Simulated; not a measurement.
# Sb2Pt2, a composed functional: a self-consistent calculation at fixed positions

Program: an electronic-structure code (development build), plane waves with its own PAW datasets. The cell is a crystal's, with a point defect. It was generated, and needn't be a real material.

## Input

Lengths are in Å, energies in eV and positions fractional. Keys for the starting density, mixing and convergence are left out.

```yaml
crystal:
  lattice:
    - [2.033614, 3.504041, 0.005698]
    - [-1.991784, 3.47989, 0.00366]
    - [0.002706, 0.007173, 5.259412]
  atoms:
    - { symbol: Sb, position: [0.122997, 0.934218, 0.003498] }
    - { symbol: Pt, position: [0.981358, 0.995089, 0.477477] }
    - { symbol: Pt, position: [0.242218, 0.324477, 0.215774] }
    - { symbol: Sb, position: [0.661698, 0.688005, 0.718213] }
kpoints:
  mp_grid: { grid: [5, 5, 4], shift: [0.0, 0.5, 0.5] }
magnetization:
  spin_polarized: false
scf:
  occupations: { method: fermi_dirac, width: 0.0219 }
  lower_state_search: "off"
hamiltonian:
  pseudopotentials: { kind: paw }
  xc: { exchange: b88, correlation: lyp }
basis:
  ecutwfc: 420
```

## Result

- Free energy: -38095.7345 eV per cell, -9523.9336 eV per atom (its zero depends on the PAW datasets)
- Energy extrapolated to zero smearing: -38095.7332 eV per cell
- Valence electrons: 66
- k-points at the start of the run: 50
- Spin: not polarised

Electrons near each atom are the smooth valence density's integral over a sphere (radii in Å: Sb 1.40, Pt 1.40). The spheres may overlap, only waves up to 11 Å⁻¹ are summed, and the values aren't ionic charges.

| Atom | Electrons |
|---|---|
| Sb 1 | 14.07 |
| Pt 2 | 17.42 |
| Pt 3 | 17.60 |
| Sb 4 | 13.51 |

Long-wave Fourier components of the smooth valence density, as its integral over the cell times exp(-iG·r), in electrons:

| h k l | d, Å | Re | Im |
|---|---|---|---|
| 0 0 1 | 5.259 | -1.91 | -5.22 |
| 1 0 0 | 3.506 | 14.8 | -9.40 |
| 1 1 0 | 3.492 | 4.33 | -4.74 |
| 0 1 0 | 3.469 | 12.0 | 2.55 |
| 1 0 1 | 2.920 | -20.8 | -17.7 |
| 1 0 -1 | 2.914 | 14.3 | -4.45 |
| 1 1 1 | 2.913 | 7.83 | 0.63 |
| 1 1 -1 | 2.905 | -14.6 | -5.20 |
| 0 1 1 | 2.897 | -19.8 | -0.69 |
| 0 1 -1 | 2.895 | 14.0 | -0.26 |
| 0 0 2 | 2.630 | 1.18 | -4.82 |
| 1 0 2 | 2.106 | 12.5 | 0.53 |
| 1 1 2 | 2.103 | 20.5 | 6.73 |
| 1 0 -2 | 2.101 | 15.1 | -5.00 |

This state isn't known to be the ground state.
